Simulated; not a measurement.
# Pd4As4Se4, r2SCAN: a self-consistent calculation at fixed positions

Program: an electronic-structure code (development build), plane waves with its own PAW datasets. The cell is a slab in vacuum. It was generated, and needn't be a real material.

## Input

Lengths are in Å, energies in eV and positions fractional. Keys for the starting density, mixing and convergence are left out.

```yaml
crystal:
  lattice:
    - [6.193505, 0.0, 0.0]
    - [0.05099, 6.247702, 0.0]
    - [0.0, 0.0, 21.47230063]
  atoms:
    - { symbol: Pd, position: [0.004001, 0.983489, 0.42920891] }
    - { symbol: Pd, position: [0.499658, 0.504859, 0.43356424] }
    - { symbol: Pd, position: [0.022273, 0.474457, 0.57311339] }
    - { symbol: Pd, position: [0.526797, 0.986904, 0.5669865] }
    - { symbol: As, position: [0.64691, 0.595608, 0.60414116] }
    - { symbol: As, position: [0.133355, 0.858775, 0.54083549] }
    - { symbol: As, position: [0.39585, 0.105265, 0.39585884] }
    - { symbol: As, position: [0.88426, 0.378397, 0.45693302] }
    - { symbol: Se, position: [0.392334, 0.368465, 0.538957] }
    - { symbol: Se, position: [0.900452, 0.093034, 0.60329602] }
    - { symbol: Se, position: [0.622539, 0.888708, 0.4620749] }
    - { symbol: Se, position: [0.128312, 0.616122, 0.39765751] }
kpoints:
  mp_grid: { grid: [3, 3, 1], shift: [0.5, 0.5, 0.0] }
magnetization:
  spin_polarized: false
scf:
  occupations: { method: methfessel_paxton, width: 0.0273 }
  lower_state_search: "off"
hamiltonian:
  pseudopotentials: { kind: paw }
  xc: r2scan
efield:
  axis: 3
  dipole_correction: true
basis:
  ecutwfc: 500
```

## Result

- Free energy: -69314.4542 eV per cell, -5776.2045 eV per atom (its zero depends on the PAW datasets)
- Energy extrapolated to zero smearing: -69314.4544 eV per cell
- Valence electrons: 196
- k-points at the start of the run: 5
- Spin: not polarised

Electrons near each atom are the smooth valence density's integral over a sphere (radii in Å: Pd 1.40, As 1.40, Se 1.40). The spheres may overlap, only waves up to 11 Å⁻¹ are summed, and the values aren't ionic charges.

| Atom | Electrons |
|---|---|
| Pd 1 | 17.28 |
| Pd 2 | 17.30 |
| Pd 3 | 17.30 |
| Pd 4 | 17.32 |
| As 5 | 13.80 |
| As 6 | 13.89 |
| As 7 | 13.83 |
| As 8 | 13.89 |
| Se 9 | 15.06 |
| Se 10 | 15.02 |
| Se 11 | 15.15 |
| Se 12 | 15.03 |

Long-wave Fourier components of the smooth valence density, as the integral over the cell of the density times exp(-iG·r), in electrons:

| h k l | d, Å | Re | Im |
|---|---|---|---|
| 0 0 1 | 21.472 | -173 | 0.27 |
| 0 0 2 | 10.736 | 113 | -0.27 |
| 0 0 3 | 7.157 | -37.6 | -0.08 |
| 0 1 0 | 6.248 | 0.92 | 1.70 |
| 1 0 0 | 6.193 | 0.50 | 0.52 |
| 0 1 1 | 5.999 | 1.26 | -1.99 |
| 0 1 -1 | 5.999 | -2.93 | -1.04 |
| 1 0 1 | 5.951 | -13.0 | 1.73 |
| 1 0 -1 | 5.951 | 14.0 | -2.51 |
| 0 1 2 | 5.400 | -2.94 | 1.61 |
| 0 1 -2 | 5.400 | 4.24 | 0.44 |
| 0 0 4 | 5.368 | -27.9 | 0.67 |
| 1 0 2 | 5.365 | 14.9 | -2.95 |
| 1 0 -2 | 5.365 | -21.0 | 3.08 |

This state isn't known to be the ground state.
